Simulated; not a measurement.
# Ni2N2Li2Mn4As4, PBE: a self-consistent calculation at fixed positions

Program: an electronic-structure code (development build), plane waves with its own PAW datasets. The cell is a stack of two films. It was generated, and needn't be a real material.

## Input

Lengths are in Å, energies in eV and positions fractional. Keys for the starting density, mixing and convergence are left out.

```yaml
crystal:
  lattice:
    - [3.74003, -0.01086, -0.021205]
    - [1.860607, 3.18931, -0.01567]
    - [-0.106572, -0.029409, 18.628533]
  atoms:
    - { symbol: Ni, position: [0.294643, 0.00406, 0.044312] }
    - { symbol: Ni, position: [0.271927, 0.982848, 0.235374] }
    - { symbol: "N", position: [0.261574, 0.962315, 0.144881] }
    - { symbol: "N", position: [0.278556, 0.035983, 0.328961] }
    - { symbol: Li, position: [0.595751, 0.34213, 0.153638] }
    - { symbol: Li, position: [0.611424, 0.331498, 0.337065] }
    - { symbol: Mn, position: [0.149962, 0.657625, 0.579493] }
    - { symbol: Mn, position: [0.136667, 0.677959, 0.875106] }
    - { symbol: Mn, position: [0.129402, 0.639036, 0.424086] }
    - { symbol: Mn, position: [0.15287, 0.735999, 0.728762] }
    - { symbol: As, position: [0.467755, 0.987739, 0.64586] }
    - { symbol: As, position: [0.463643, 0.027734, 0.952586] }
    - { symbol: As, position: [0.831275, 0.366164, 0.49853] }
    - { symbol: As, position: [0.794162, 0.39028, 0.804492] }
kpoints:
  mp_grid: { grid: [6, 6, 1], shift: [0.0, 0.0, 0.5] }
magnetization:
  spin_polarized: false
scf:
  occupations: { method: fermi_dirac }
  lower_state_search: "off"
hamiltonian:
  pseudopotentials: { kind: paw }
  xc: pbe
basis:
  ecutwfc: 420
```

## Result

- Free energy: -47870.5673 eV per cell, -3419.3262 eV per atom (its zero depends on the PAW datasets)
- Energy extrapolated to zero smearing: -47870.1898 eV per cell
- Valence electrons: 172
- k-points at the start of the run: 20
- Spin: not polarised

Electrons near each atom are the smooth valence density's integral over a sphere (radii in Å: Ni 1.38, N 1.02, Li 1.40, Mn 1.40, As 1.40). The spheres may overlap, only waves up to 11 Å⁻¹ are summed, and the values aren't ionic charges.

| Atom | Electrons |
|---|---|
| Ni 1 | 18.37 |
| Ni 2 | 18.52 |
| N 3 | 4.88 |
| N 4 | 4.68 |
| Li 5 | 3.04 |
| Li 6 | 3.17 |
| Mn 7 | 14.58 |
| Mn 8 | 14.54 |
| Mn 9 | 14.22 |
| Mn 10 | 14.48 |
| As 11 | 14.19 |
| As 12 | 14.83 |
| As 13 | 14.17 |
| As 14 | 14.19 |

Long-wave Fourier components of the smooth valence density, as its integral over the cell times exp(-iG·r), in electrons:

| h k l | d, Å | Re | Im |
|---|---|---|---|
| 0 0 1 | 18.628 | -2.73 | 19.5 |
| 0 0 2 | 9.314 | 5.15 | 0.55 |
| 0 0 3 | 6.209 | -4.14 | 6.94 |
| 0 0 4 | 4.657 | 10.8 | 2.16 |
| 0 0 5 | 3.725 | 10.3 | -19.1 |
| 1 0 0 | 3.236 | 4.79 | -51.1 |
| 1 1 0 | 3.219 | 2.72 | -17.9 |
| 0 1 0 | 3.195 | 19.8 | 20.2 |
| 1 0 -1 | 3.193 | -6.36 | -20.0 |
| 1 0 1 | 3.184 | -32.6 | -2.80 |
| 1 1 -1 | 3.178 | 12.9 | -23.7 |
| 1 1 1 | 3.166 | -35.6 | -14.2 |
| 0 1 -1 | 3.150 | 44.0 | 15.9 |
| 0 1 1 | 3.147 | 17.4 | -27.5 |

This state isn't known to be the ground state.
